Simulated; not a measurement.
# O8Al4Ca2, r2SCAN: a self-consistent calculation at fixed positions

Program: an electronic-structure code (development build), plane waves with its own PAW datasets. The cell is strained, with displaced atoms. It was generated, and needn't be a real material.

## Input

Lengths are in Å, energies in eV and positions fractional. Keys for the starting density, mixing and convergence are left out.

```yaml
crystal:
  lattice:
    - [5.385573, -0.00236, -0.001229]
    - [-0.001598, 3.650032, 0.001249]
    - [-1.348738, 0.002886, 6.714346]
  atoms:
    - { symbol: O, position: [0.630803, 0.242385, 0.092475] }
    - { symbol: O, position: [0.349686, 0.742978, 0.913075] }
    - { symbol: O, position: [0.14833, 0.212989, 0.08132] }
    - { symbol: O, position: [0.861363, 0.716697, 0.916093] }
    - { symbol: Al, position: [0.360142, 0.236031, 0.877561] }
    - { symbol: Al, position: [0.648131, 0.72938, 0.093464] }
    - { symbol: Ca, position: [0.723349, 0.287236, 0.415446] }
    - { symbol: Ca, position: [0.276828, 0.759861, 0.560679] }
    - { symbol: O, position: [0.551243, 0.247795, 0.696604] }
    - { symbol: O, position: [0.455636, 0.712239, 0.321914] }
    - { symbol: O, position: [0.059873, 0.25813, 0.686688] }
    - { symbol: O, position: [0.938053, 0.735309, 0.301932] }
    - { symbol: Al, position: [0.853581, 0.238378, 0.876504] }
    - { symbol: Al, position: [0.134814, 0.746682, 0.11937] }
kpoints:
  mp_grid: { grid: [4, 5, 3], shift: [0.0, 0.5, 0.5] }
magnetization:
  spin_polarized: false
scf:
  occupations: { method: fermi_dirac, width: 0.0389 }
  lower_state_search: "off"
hamiltonian:
  pseudopotentials: { kind: paw }
  xc: r2scan
total_charge: 1
basis:
  ecutwfc: 500
```

## Result

- Free energy: -10384.9039 eV per cell, -741.7789 eV per atom (its zero depends on the PAW datasets)
- Energy extrapolated to zero smearing: -10384.8766 eV per cell
- Valence electrons: 79
- k-points at the start of the run: 31
- Spin: not polarised

Electrons near each atom are the smooth valence density's integral over a sphere (radii in Å: O 0.95, Al 1.40, Ca 1.40). The spheres may overlap, only waves up to 11 Å⁻¹ are summed, and the values aren't ionic charges.

| Atom | Electrons |
|---|---|
| O 1 | 5.99 |
| O 2 | 5.99 |
| O 3 | 5.94 |
| O 4 | 6.01 |
| Al 5 | 4.71 |
| Al 6 | 4.57 |
| Ca 7 | 8.85 |
| Ca 8 | 8.80 |
| O 9 | 5.88 |
| O 10 | 5.78 |
| O 11 | 5.79 |
| O 12 | 5.84 |
| Al 13 | 4.24 |
| Al 14 | 4.48 |

Long-wave Fourier components of the smooth valence density, as its integral over the cell times exp(-iG·r), in electrons:

| h k l | d, Å | Re | Im |
|---|---|---|---|
| 0 0 1 | 6.714 | 1.95 | -0.79 |
| 1 0 0 | 5.280 | -3.05 | -0.21 |
| 1 0 -1 | 4.616 | -4.80 | -0.02 |
| 1 0 1 | 3.802 | 9.20 | 0.35 |
| 0 1 0 | 3.650 | -2.83 | 0.01 |
| 0 0 2 | 3.357 | 2.72 | 1.38 |
| 0 1 1 | 3.208 | 5.91 | 0.46 |
| 0 1 -1 | 3.206 | -2.56 | -1.44 |
| 1 0 -2 | 3.126 | 8.18 | -1.56 |
| 1 -1 0 | 3.003 | -9.83 | -3.53 |
| 1 1 0 | 3.001 | 10.9 | -1.98 |
| 1 -1 -1 | 2.865 | 10.9 | 0.04 |
| 1 1 -1 | 2.862 | -10.4 | 3.04 |
| 2 0 -1 | 2.640 | 1.24 | -0.45 |

This state isn't known to be the ground state.
